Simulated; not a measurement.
# O2GaSm, B3LYP: a self-consistent calculation at fixed positions

Program: an electronic-structure code (development build), plane waves with its own PAW datasets. The cell is a known structure type with other elements put in, at an estimated volume. It was generated, and needn't be a real material.

## Input

Lengths are in Å, energies in eV and positions fractional. Keys for the starting density, mixing and convergence are left out.

```yaml
crystal:
  lattice:
    - [1.615518, 2.798158, 0.0]
    - [-1.615518, 2.798158, 0.0]
    - [0.0, -1.865436, 5.856912]
  atoms:
    - { symbol: O, position: [0.22, 0.22, 0.66] }
    - { symbol: O, position: [0.78, 0.78, 0.34] }
    - { symbol: Ga, position: [0.0, 0.0, 0.0] }
    - { symbol: Sm, position: [0.5, 0.5, 0.5], spin: 5.0 }
kpoints:
  mp_grid: { grid: [6, 6, 3], shift: [0, 0, 0] }
magnetization:
  spin_polarized: true
scf:
  occupations: { method: fermi_dirac, width: 0.0239 }
hamiltonian:
  pseudopotentials: { kind: paw }
  xc: b3lyp
basis:
  ecutwfc: 420
```

## Result

- Free energy: -13189.3170 eV per cell, -3297.3292 eV per atom (its zero depends on the PAW datasets)
- Energy extrapolated to zero smearing: -13189.3170 eV per cell
- Valence electrons: 41
- k-points at the start of the run: 34
- Spin: collinear
- Total spin moment of the cell: about 5.0 μB

Electrons near each atom are the smooth valence density's integral over a sphere (radii in Å: O 0.95, Ga 1.40, Sm 1.40). The spheres may overlap, only waves up to 11 Å⁻¹ are summed, and the values aren't ionic charges. The spin moments are the program's own, from other spheres that don't overlap.

| Atom | Electrons | Spin moment, μB |
|---|---|---|
| O 1 | 5.90 | -0.02 |
| O 2 | 5.90 | -0.02 |
| Ga 3 | 11.65 | 0.01 |
| Sm 4 | 14.61 | 4.73 |

Long-wave Fourier components of the smooth valence density, as its integral over the cell times exp(-iG·r), in electrons:

| h k l | d, Å | Re | Im |
|---|---|---|---|
| 0 0 1 | 5.857 | -7.83 | 0.00 |
| 0 0 2 | 2.929 | 13.6 | 0.00 |
| 0 1 0 | 2.763 | 2.27 | 0.00 |
| 1 0 0 | 2.763 | 2.27 | 0.00 |
| 1 1 -1 | 2.763 | 2.27 | 0.00 |
| 0 1 -1 | 2.666 | 8.33 | 0.00 |
| 1 0 -1 | 2.666 | 8.33 | 0.00 |
| 1 1 0 | 2.666 | 8.33 | 0.00 |
| 0 1 1 | 2.360 | 20.1 | 0.00 |
| 1 0 1 | 2.360 | 20.1 | 0.00 |
| 1 1 -2 | 2.360 | 20.1 | 0.00 |
| 0 1 -2 | 2.189 | 7.16 | 0.00 |
| 1 0 -2 | 2.189 | 7.16 | 0.00 |
| 1 1 1 | 2.189 | 7.17 | 0.00 |

This state isn't known to be the ground state. A hybrid can settle in a wrong state on a partly filled d or f shell, so these values are doubtful.
